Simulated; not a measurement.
# Zn2CaSb2, PBE: a self-consistent calculation at fixed positions

Program: an electronic-structure code (development build), plane waves with its own PAW datasets. The cell is a slab in vacuum. It was generated, and needn't be a real material.

## Input

Lengths are in Å, energies in eV and positions fractional. Keys for the starting density, mixing and convergence are left out.

```yaml
crystal:
  lattice:
    - [8.698516, 0.0, 0.0]
    - [-1.135786, 4.305882, 0.0]
    - [0.0, 0.0, 13.411699]
  atoms:
    - { symbol: Zn, position: [0.446473, 0.471077, 0.115538] }
    - { symbol: Zn, position: [0.752539, 0.11452, 0.146512] }
    - { symbol: Ca, position: [0.108077, 0.805452, 0.135186] }
    - { symbol: Sb, position: [0.761701, 0.657033, 0.02933] }
    - { symbol: Sb, position: [0.447305, 0.964527, 0.229755] }
kpoints:
  mp_grid: { grid: [2, 4, 1], shift: [0.5, 0.5, 0.0] }
magnetization:
  spin_polarized: false
scf:
  occupations: { method: fermi_dirac }
  lower_state_search: "off"
hamiltonian:
  pseudopotentials: { kind: paw }
  xc: pbe
basis:
  ecutwfc: 420
```

## Result

- Free energy: -21422.7227 eV per cell, -4284.5445 eV per atom (its zero depends on the PAW datasets)
- Energy extrapolated to zero smearing: -21422.6704 eV per cell
- Valence electrons: 64
- k-points at the start of the run: 4
- Spin: not polarised

Electrons near each atom are the smooth valence density's integral over a sphere (radii in Å: Zn 1.40, Ca 1.40, Sb 1.40). The spheres may overlap, only waves up to 11 Å⁻¹ are summed, and the values aren't ionic charges.

| Atom | Electrons |
|---|---|
| Zn 1 | 11.05 |
| Zn 2 | 11.07 |
| Ca 3 | 8.31 |
| Sb 4 | 13.06 |
| Sb 5 | 13.08 |

Long-wave Fourier components of the smooth valence density, as its integral over the cell times exp(-iG·r), in electrons:

| h k l | d, Å | Re | Im |
|---|---|---|---|
| 0 0 1 | 13.412 | 38.3 | -41.3 |
| 1 0 0 | 8.411 | -15.8 | 11.4 |
| 1 0 1 | 7.126 | -3.50 | 27.6 |
| 1 0 -1 | 7.126 | -4.36 | -1.18 |
| 0 0 2 | 6.706 | -3.16 | -38.0 |
| 1 0 2 | 5.243 | 15.6 | 19.2 |
| 1 0 -2 | 5.243 | 4.99 | 6.63 |
| 0 0 3 | 4.471 | -15.6 | -11.5 |
| 0 1 0 | 4.306 | 4.97 | 10.4 |
| 1 -1 0 | 4.304 | -1.25 | -5.86 |
| 2 0 0 | 4.205 | -3.01 | 8.47 |
| 0 1 1 | 4.100 | -2.95 | -2.30 |
| 0 1 -1 | 4.100 | -8.51 | 19.3 |
| 1 -1 1 | 4.098 | 8.54 | 4.06 |

This state isn't known to be the ground state.
